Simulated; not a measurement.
# F6VHf, r2SCAN: a self-consistent calculation at fixed positions

Program: an electronic-structure code (development build), plane waves with its own PAW datasets. The cell matches entry 1532184 of the Crystallography Open Database, at 0.967 times its volume per atom.

## Input

Lengths are in Å, energies in eV and positions fractional. Keys for the starting density, mixing and convergence are left out.

```yaml
crystal:
  lattice:
    - [0.0, 3.9755945, 3.9755945]
    - [3.9755945, 0.0, 3.9755945]
    - [3.9755945, 3.9755945, 0.0]
  atoms:
    - { symbol: F, position: [0.24491, 0.24491, 0.75509] }
    - { symbol: F, position: [0.75509, 0.75509, 0.24491] }
    - { symbol: F, position: [0.75509, 0.24491, 0.24491] }
    - { symbol: F, position: [0.24491, 0.75509, 0.75509] }
    - { symbol: F, position: [0.24491, 0.75509, 0.24491] }
    - { symbol: F, position: [0.75509, 0.24491, 0.75509] }
    - { symbol: V, position: [0.5, 0.5, 0.5] }
    - { symbol: Hf, position: [0.0, 0.0, 0.0] }
kpoints:
  mp_grid: { grid: [4, 4, 4], shift: [0.0, 0.0, 0.0] }
magnetization:
  spin_polarized: true
scf:
  occupations: { method: fermi_dirac }
hamiltonian:
  pseudopotentials: { kind: paw }
  xc: r2scan
basis:
  ecutwfc: 500
```

## Result

- Free energy: -23520.5182 eV per cell, -2940.0648 eV per atom (its zero depends on the PAW datasets)
- Energy extrapolated to zero smearing: -23520.5182 eV per cell
- Valence electrons: 81
- k-points at the start of the run: 8
- Spin: collinear
- Total spin moment of the cell: about 3.0 μB

Electrons near each atom are the smooth valence density's integral over a sphere (radii in Å: F 0.96, V 1.40, Hf 1.40). The spheres may overlap, only waves up to 11 Å⁻¹ are summed, and the values aren't ionic charges. The spin moments are the program's own, from other spheres that don't overlap.

| Atom | Electrons | Spin moment, μB |
|---|---|---|
| F 1 | 6.83 | 0.01 |
| F 2 | 6.83 | 0.01 |
| F 3 | 6.83 | 0.01 |
| F 4 | 6.83 | 0.01 |
| F 5 | 6.83 | 0.01 |
| F 6 | 6.83 | 0.01 |
| V 7 | 12.44 | 2.22 |
| Hf 8 | 24.88 | 0.02 |

Long-wave Fourier components of the smooth valence density, as its integral over the cell times exp(-iG·r), in electrons:

| h k l | d, Å | Re | Im |
|---|---|---|---|
| 0 0 1 | 4.591 | 12.0 | 0.00 |
| 0 1 0 | 4.591 | 12.0 | 0.00 |
| 1 0 0 | 4.591 | 12.0 | 0.00 |
| 1 1 1 | 4.591 | 12.0 | 0.00 |
| 0 1 1 | 3.976 | 42.0 | 0.00 |
| 1 0 1 | 3.976 | 42.0 | 0.00 |
| 1 1 0 | 3.976 | 42.0 | 0.00 |
| 0 1 -1 | 2.811 | 14.0 | 0.00 |
| 1 0 -1 | 2.811 | 14.0 | 0.00 |
| 1 1 2 | 2.811 | 14.0 | 0.00 |
| 1 2 1 | 2.811 | 14.0 | 0.00 |
| 1 -1 0 | 2.811 | 14.0 | 0.00 |
| 2 1 1 | 2.811 | 14.0 | 0.00 |
| 0 1 2 | 2.397 | 7.33 | 0.00 |

This state isn't known to be the ground state.
